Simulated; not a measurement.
# ReSe4, r2SCAN: a self-consistent calculation at fixed positions

Program: an electronic-structure code (development build), plane waves with its own PAW datasets. The system is an isolated atom, molecule or cluster in a periodic box.

## Input

Lengths are in Å, energies in eV and positions fractional. Keys for the starting density, mixing and convergence are left out.

```yaml
crystal:
  lattice:
    - [10.319037, 0.0, 0.0]
    - [0.0, 9.70558, 0.0]
    - [0.0, 0.0, 9.894265]
  atoms:
    - { symbol: Re, position: [0.498861751, 0.499715178, 0.542045072], spin: 2 }
    - { symbol: Se, position: [0.505709571, 0.367738763, 0.360328779] }
    - { symbol: Se, position: [0.654503756, 0.632666122, 0.460710122] }
    - { symbol: Se, position: [0.650442054, 0.367333878, 0.639671221] }
    - { symbol: Se, position: [0.345496244, 0.626207079, 0.451826259] }
kpoints:
  mp_grid: { grid: [1, 1, 1], shift: [0.0, 0.0, 0.0] }
magnetization:
  spin_polarized: true
scf:
  occupations: { method: fermi_dirac }
hamiltonian:
  pseudopotentials: { kind: paw }
  xc: r2scan
basis:
  ecutwfc: 500
```

## Result

- Free energy: -32788.5997 eV per cell, -6557.7199 eV per atom (its zero depends on the PAW datasets)
- Energy extrapolated to zero smearing: -32788.5537 eV per cell
- Valence electrons: 79
- k-points at the start of the run: 1
- Spin: collinear
- Total spin moment of the cell: about 2.8 μB

Electrons near each atom are the smooth valence density's integral over a sphere (radii in Å: Re 1.40, Se 1.40). The spheres may overlap, only waves up to 11 Å⁻¹ are summed, and the values aren't ionic charges. The spin moments are the program's own, from other spheres that don't overlap.

| Atom | Electrons | Spin moment, μB |
|---|---|---|
| Re 1 | 14.26 | 0.33 |
| Se 2 | 15.12 | 0.38 |
| Se 3 | 15.11 | 0.37 |
| Se 4 | 15.07 | 0.19 |
| Se 5 | 15.15 | 0.07 |

Long-wave Fourier components of the smooth valence density, as its integral over the cell times exp(-iG·r), in electrons:

| h k l | d, Å | Re | Im |
|---|---|---|---|
| 1 0 0 | 10.319 | -55.9 | 13.0 |
| 0 0 1 | 9.894 | -62.7 | -4.67 |
| 0 1 0 | 9.706 | -55.6 | -0.43 |
| 1 0 1 | 7.142 | 34.3 | -2.29 |
| 1 0 -1 | 7.142 | 53.3 | -13.9 |
| 1 1 0 | 7.070 | 49.2 | -2.78 |
| 1 -1 0 | 7.070 | 31.5 | -13.2 |
| 0 1 1 | 6.929 | 50.5 | -4.49 |
| 0 1 -1 | 6.929 | 39.0 | -8.76 |
| 1 1 1 | 5.752 | -31.1 | 8.47 |
| 1 1 -1 | 5.752 | -43.8 | 2.37 |
| 1 -1 1 | 5.752 | -21.1 | -4.42 |
| 1 -1 -1 | 5.752 | -33.0 | 13.0 |
| 2 0 0 | 5.160 | 11.3 | -14.0 |

This state isn't known to be the ground state.
